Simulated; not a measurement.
# PbBa2H, r2SCAN: a self-consistent calculation at fixed positions

Program: an electronic-structure code (development build), plane waves with its own PAW datasets. The cell is a known structure type with other elements put in, then strained and with its atoms displaced. It was generated, and needn't be a real material.

## Input

Lengths are in Å, energies in eV and positions fractional. Keys for the starting density, mixing and convergence are left out.

```yaml
crystal:
  lattice:
    - [4.424276, -0.001867, 0.005471]
    - [-2.213754, 3.800801, -0.004998]
    - [0.01036, -2.537675, 7.409823]
  atoms:
    - { symbol: Pb, position: [0.491892, 0.971675, 0.490021] }
    - { symbol: Ba, position: [0.213091, 0.46883, 0.722641] }
    - { symbol: Ba, position: [0.758744, 0.512079, 0.280133] }
    - { symbol: H, position: [0.997905, 0.986287, 0.003188] }
kpoints:
  mp_grid: { grid: [5, 5, 3], shift: [0.5, 0.5, 0.0] }
magnetization:
  spin_polarized: false
scf:
  occupations: { method: cold, width: 0.2602 }
  lower_state_search: "off"
hamiltonian:
  pseudopotentials: { kind: paw }
  xc: r2scan
basis:
  ecutwfc: 500
```

## Result

- Free energy: -23864.8362 eV per cell, -5966.2091 eV per atom (its zero depends on the PAW datasets)
- Energy extrapolated to zero smearing: -23864.8239 eV per cell
- Valence electrons: 35
- k-points at the start of the run: 38
- Spin: not polarised

Electrons near each atom are the smooth valence density's integral over a sphere (radii in Å: Pb 1.40, Ba 1.40, H 0.66). The spheres may overlap, only waves up to 11 Å⁻¹ are summed, and the values aren't ionic charges.

| Atom | Electrons |
|---|---|
| Pb 1 | 12.52 |
| Ba 2 | 7.47 |
| Ba 3 | 7.51 |
| H 4 | 0.57 |

Long-wave Fourier components of the smooth valence density, as its integral over the cell times exp(-iG·r), in electrons:

| h k l | d, Å | Re | Im |
|---|---|---|---|
| 0 0 1 | 7.408 | -14.5 | -0.81 |
| 1 0 0 | 3.768 | -6.97 | -0.34 |
| 1 -1 0 | 3.768 | -8.35 | 1.13 |
| 0 1 -1 | 3.746 | -7.84 | -0.94 |
| 0 0 2 | 3.704 | 1.16 | 1.26 |
| 1 -1 1 | 3.620 | 0.92 | -0.85 |
| 1 0 -1 | 3.613 | 0.81 | -0.97 |
| 0 1 0 | 3.594 | 0.76 | 1.13 |
| 1 0 1 | 3.151 | 15.8 | 1.45 |
| 1 -1 -1 | 3.147 | 16.0 | -1.29 |
| 0 1 -2 | 3.138 | 16.0 | 1.09 |
| 1 -1 2 | 2.903 | -4.19 | -0.05 |
| 1 0 -2 | 2.896 | -5.05 | 0.70 |
| 0 1 1 | 2.887 | -4.28 | -1.54 |

This state isn't known to be the ground state.
